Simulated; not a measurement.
# WN, PBEsol: a self-consistent calculation at fixed positions

Program: an electronic-structure code (development build), plane waves with its own PAW datasets. The cell is a known structure type with other elements put in, then strained and with its atoms displaced. It was generated, and needn't be a real material.

## Input

Lengths are in Å, energies in eV and positions fractional. Keys for the starting density, mixing and convergence are left out.

```yaml
crystal:
  lattice:
    - [2.982333, 0.006779, 0.0019]
    - [-1.485296, 2.565671, -0.019993]
    - [0.001855, -0.021474, 2.91508]
  atoms:
    - { symbol: W, position: [0.987901, 0.986291, 0.008911] }
    - { symbol: "N", position: [0.633058, 0.309219, 0.484951] }
kpoints:
  mp_grid: { grid: [7, 7, 6], shift: [0.0, 0.0, 0.5] }
magnetization:
  spin_polarized: false
scf:
  occupations: { method: fermi_dirac }
  lower_state_search: "off"
hamiltonian:
  pseudopotentials: { kind: paw }
  xc: pbesol
basis:
  ecutwfc: 420
```

## Result

- Free energy: -10635.3208 eV per cell, -5317.6604 eV per atom (its zero depends on the PAW datasets)
- Energy extrapolated to zero smearing: -10635.2986 eV per cell
- Valence electrons: 19
- k-points at the start of the run: 147
- Spin: not polarised

Electrons near each atom are the smooth valence density's integral over a sphere (radii in Å: W 1.40, N 1.02). The spheres may overlap, only waves up to 11 Å⁻¹ are summed, and the values aren't ionic charges.

| Atom | Electrons |
|---|---|
| W 1 | 12.63 |
| N 2 | 4.92 |

Long-wave Fourier components of the smooth valence density, as the integral over the cell of the density times exp(-iG·r), in electrons:

| h k l | d, Å | Re | Im |
|---|---|---|---|
| 0 0 1 | 2.915 | 3.90 | -0.72 |
| 1 0 0 | 2.584 | 4.04 | 2.56 |
| 1 -1 0 | 2.574 | 4.66 | -2.60 |
| 0 1 0 | 2.569 | 4.86 | -2.13 |
| 0 1 -1 | 1.942 | 4.48 | 2.26 |
| 1 0 -1 | 1.940 | 4.78 | -1.08 |
| 1 -1 1 | 1.938 | 4.32 | 1.56 |
| 1 0 1 | 1.928 | 5.01 | -1.23 |
| 1 -1 -1 | 1.921 | 4.57 | 1.78 |
| 0 1 1 | 1.913 | 4.04 | 1.92 |
| 2 -1 0 | 1.491 | 2.73 | 0.39 |
| 1 1 0 | 1.488 | 2.67 | 0.64 |
| 1 -2 0 | 1.482 | 2.73 | -0.26 |
| 0 0 2 | 1.457 | 2.67 | 0.00 |

This state isn't known to be the ground state.
